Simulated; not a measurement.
# Rb2Fe4S6, r2SCAN: a self-consistent calculation at fixed positions

Program: an electronic-structure code (development build), plane waves with its own PAW datasets. The cell is strained, with displaced atoms. It was generated, and needn't be a real material.

## Input

Lengths are in Å, energies in eV and positions fractional. Keys for the starting density, mixing and convergence are left out.

```yaml
crystal:
  lattice:
    - [4.773588, 5.732201, -0.452201]
    - [4.429972, -5.450405, -0.038804]
    - [0.289963, 0.20021, -5.313175]
  atoms:
    - { symbol: Rb, position: [0.662438, 0.334546, 0.743634] }
    - { symbol: Rb, position: [0.328252, 0.670896, 0.239538] }
    - { symbol: Fe, position: [0.855421, 0.856378, 0.007142] }
    - { symbol: Fe, position: [0.162429, 0.162839, 0.50412] }
    - { symbol: Fe, position: [0.143593, 0.143391, 0.004131] }
    - { symbol: Fe, position: [0.850235, 0.858016, 0.499163] }
    - { symbol: S, position: [0.121847, 0.879096, 0.751515] }
    - { symbol: S, position: [0.883673, 0.119352, 0.24986] }
    - { symbol: S, position: [0.608315, 0.82895, 0.749121] }
    - { symbol: S, position: [0.393128, 0.164198, 0.254847] }
    - { symbol: S, position: [0.839445, 0.61863, 0.248113] }
    - { symbol: S, position: [0.167013, 0.391753, 0.739947] }
kpoints:
  mp_grid: { grid: [3, 3, 4], shift: [0.5, 0.5, 0.5] }
magnetization:
  spin_polarized: false
scf:
  occupations: { method: fermi_dirac }
  lower_state_search: "off"
hamiltonian:
  pseudopotentials: { kind: paw }
  xc: r2scan
basis:
  ecutwfc: 500
```

## Result

- Free energy: -29939.9833 eV per cell, -2494.9986 eV per atom (its zero depends on the PAW datasets)
- Energy extrapolated to zero smearing: -29939.8327 eV per cell
- Valence electrons: 118
- k-points at the start of the run: 18
- Spin: not polarised

Electrons near each atom are the smooth valence density's integral over a sphere (radii in Å: Rb 1.40, Fe 1.40, S 1.32). The spheres may overlap, only waves up to 11 Å⁻¹ are summed, and the values aren't ionic charges.

| Atom | Electrons |
|---|---|
| Rb 1 | 7.46 |
| Rb 2 | 7.47 |
| Fe 3 | 16.15 |
| Fe 4 | 16.28 |
| Fe 5 | 16.03 |
| Fe 6 | 16.18 |
| S 7 | 5.40 |
| S 8 | 5.51 |
| S 9 | 5.39 |
| S 10 | 5.44 |
| S 11 | 5.50 |
| S 12 | 5.50 |

Long-wave Fourier components of the smooth valence density, as the integral over the cell of the density times exp(-iG·r), in electrons:

| h k l | d, Å | Re | Im |
|---|---|---|---|
| 1 0 0 | 7.274 | 32.3 | -1.03 |
| 0 1 0 | 6.889 | 32.9 | -0.57 |
| 1 -1 0 | 5.573 | 54.0 | 0.46 |
| 0 0 1 | 5.280 | -0.19 | -0.71 |
| 1 1 0 | 4.576 | -11.5 | 1.34 |
| 1 0 1 | 4.561 | -0.77 | -0.62 |
| 0 1 1 | 4.264 | 4.82 | 0.89 |
| 0 1 -1 | 4.121 | -2.21 | 2.77 |
| 1 0 -1 | 4.034 | 3.91 | 1.33 |
| 1 -1 1 | 3.974 | 1.93 | -0.61 |
| 1 -1 -1 | 3.706 | -2.15 | -0.04 |
| 1 1 1 | 3.652 | 4.51 | -0.88 |
| 2 0 0 | 3.637 | -21.9 | 0.52 |
| 2 -1 0 | 3.511 | 35.5 | 0.91 |

This state isn't known to be the ground state. Spin polarisation was switched off, and a magnetic state may lie much lower.
